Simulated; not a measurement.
# Mn2Sn4, PBEsol: a self-consistent calculation at fixed positions

Program: an electronic-structure code (development build), plane waves with its own PAW datasets. The cell matches entry 1524517 of the Crystallography Open Database, at 1.024 times its volume per atom.

## Input

Lengths are in Å, energies in eV and positions fractional. Keys for the starting density, mixing and convergence are left out.

```yaml
crystal:
  lattice:
    - [-3.3558101, 3.3558101, 2.74502142]
    - [3.3558101, -3.3558101, 2.74502142]
    - [3.3558101, 3.3558101, -2.74502142]
  atoms:
    - { symbol: Mn, position: [0.25, 0.25, 0.0], spin: 4.5, spin_axis: [0.30615, 0.91845, -0.25043] }
    - { symbol: Mn, position: [0.75, 0.75, 0.0], spin: 4.5, spin_axis: [-0.74948, -0.24983, 0.61308] }
    - { symbol: Sn, position: [0.6623, 0.1623, 0.8246] }
    - { symbol: Sn, position: [0.1623, 0.3377, 0.5] }
    - { symbol: Sn, position: [0.3377, 0.8377, 0.1754] }
    - { symbol: Sn, position: [0.8377, 0.6623, 0.5] }
kpoints:
  mp_grid: { grid: [4, 4, 4], shift: [0.5, 0.5, 0.5] }
magnetization:
  noncollinear: true
  spin_orbit: false
scf:
  occupations: { method: fermi_dirac, width: 0.0391 }
hamiltonian:
  pseudopotentials: { kind: paw }
  xc: pbesol
basis:
  ecutwfc: 420
```

## Result

- Free energy: -31536.4741 eV per cell, -5256.0790 eV per atom (its zero depends on the PAW datasets)
- Energy extrapolated to zero smearing: -31536.4649 eV per cell
- Valence electrons: 86
- k-points at the start of the run: 64 (the crystal's symmetry wasn't imposed)
- Spin: spinor wavefunctions
- Total spin moment of the cell: about (-2.0, 3.0, 1.6) μB

Electrons near each atom are the smooth valence density's integral over a sphere (radii in Å: Mn 1.40, Sn 1.40). The spheres may overlap, only waves up to 11 Å⁻¹ are summed, and the values aren't ionic charges. The spin moments are the program's own, under a smooth weight round each atom that overlaps its neighbours', so an atom can show some of a neighbour's spin and they needn't add up to the total.

| Atom | Electrons | Spin moment (x, y, z), μB |
|---|---|---|
| Mn 1 | 14.37 | -0.10, 2.58, 0.08 |
| Mn 2 | 14.37 | -1.96, 0.52, 1.60 |
| Sn 3 | 12.24 | 0.02, -0.04, -0.02 |
| Sn 4 | 12.24 | 0.02, -0.04, -0.02 |
| Sn 5 | 12.24 | 0.02, -0.04, -0.02 |
| Sn 6 | 12.24 | 0.02, -0.04, -0.02 |

Long-wave Fourier components of the smooth valence density, as its integral over the cell times exp(-iG·r), in electrons:

| h k l | d, Å | Re | Im |
|---|---|---|---|
| 0 0 1 | 4.746 | 13.6 | 0.00 |
| 1 -1 0 | 4.746 | 13.6 | 0.00 |
| 1 -1 1 | 3.356 | 6.10 | 0.00 |
| 1 -1 -1 | 3.356 | 6.10 | 0.00 |
| 1 1 -1 | 2.745 | 10.5 | 0.00 |
| 0 1 1 | 2.634 | 21.9 | 0.00 |
| 0 1 -2 | 2.634 | -21.9 | 0.00 |
| 1 0 1 | 2.634 | -21.9 | 0.00 |
| 1 0 -2 | 2.634 | 21.9 | 0.00 |
| 1 -2 0 | 2.634 | -21.9 | 0.00 |
| 1 -2 1 | 2.634 | 21.9 | 0.00 |
| 2 -1 0 | 2.634 | 21.9 | 0.00 |
| 2 -1 -1 | 2.634 | -21.9 | 0.00 |
| 0 2 -1 | 2.376 | -24.6 | 0.00 |

This state isn't known to be the ground state.
